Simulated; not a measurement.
# ZrB2, r2SCAN: a self-consistent calculation at fixed positions

Program: an electronic-structure code (development build), plane waves with its own PAW datasets. The cell matches entry 1510857 of the Crystallography Open Database, at 0.984 times its volume per atom.

## Input

Lengths are in Å, energies in eV and positions fractional. Keys for the starting density, mixing and convergence are left out.

```yaml
crystal:
  lattice:
    - [1.576324, 2.730274, 0.0]
    - [-1.576324, 2.730274, 0.0]
    - [0.0, 0.0, 3.513662]
  atoms:
    - { symbol: Zr, position: [0.0, 0.0, 0.0] }
    - { symbol: B, position: [0.3333, 0.3334, 0.5] }
    - { symbol: B, position: [0.6666, 0.6667, 0.5] }
kpoints:
  mp_grid: { grid: [7, 7, 5], shift: [0.0, 0.0, 0.5] }
magnetization:
  spin_polarized: false
scf:
  occupations: { method: fermi_dirac }
  lower_state_search: "off"
hamiltonian:
  pseudopotentials: { kind: paw }
  xc: r2scan
basis:
  ecutwfc: 500
```

## Result

- Free energy: -4511.3338 eV per cell, -1503.7779 eV per atom (its zero depends on the PAW datasets)
- Energy extrapolated to zero smearing: -4511.3293 eV per cell
- Valence electrons: 18
- k-points at the start of the run: 48
- Spin: not polarised

Electrons near each atom are the smooth valence density's integral over a sphere (radii in Å: Zr 1.40, B 1.15). The spheres may overlap, only waves up to 11 Å⁻¹ are summed, and the values aren't ionic charges.

| Atom | Electrons |
|---|---|
| Zr 1 | 10.38 |
| B 2 | 3.27 |
| B 3 | 3.27 |

Long-wave Fourier components of the smooth valence density, as its integral over the cell times exp(-iG·r), in electrons:

| h k l | d, Å | Re | Im |
|---|---|---|---|
| 0 0 1 | 3.514 | 3.61 | 0.00 |
| 1 1 0 | 2.730 | 4.01 | 0.00 |
| 0 1 0 | 2.730 | 4.01 | 0.00 |
| 1 0 0 | 2.730 | 4.01 | 0.00 |
| 1 1 1 | 2.156 | 4.31 | 0.00 |
| 1 1 -1 | 2.156 | 4.31 | 0.00 |
| 0 1 1 | 2.156 | 4.31 | 0.00 |
| 0 1 -1 | 2.156 | 4.31 | 0.00 |
| 1 0 1 | 2.156 | 4.31 | 0.00 |
| 1 0 -1 | 2.156 | 4.31 | 0.00 |
| 0 0 2 | 1.757 | 2.84 | 0.00 |
| 1 2 0 | 1.576 | 1.84 | 0.00 |
| 2 1 0 | 1.576 | 1.84 | 0.00 |
| 1 -1 0 | 1.576 | 1.84 | 0.00 |

This state isn't known to be the ground state.
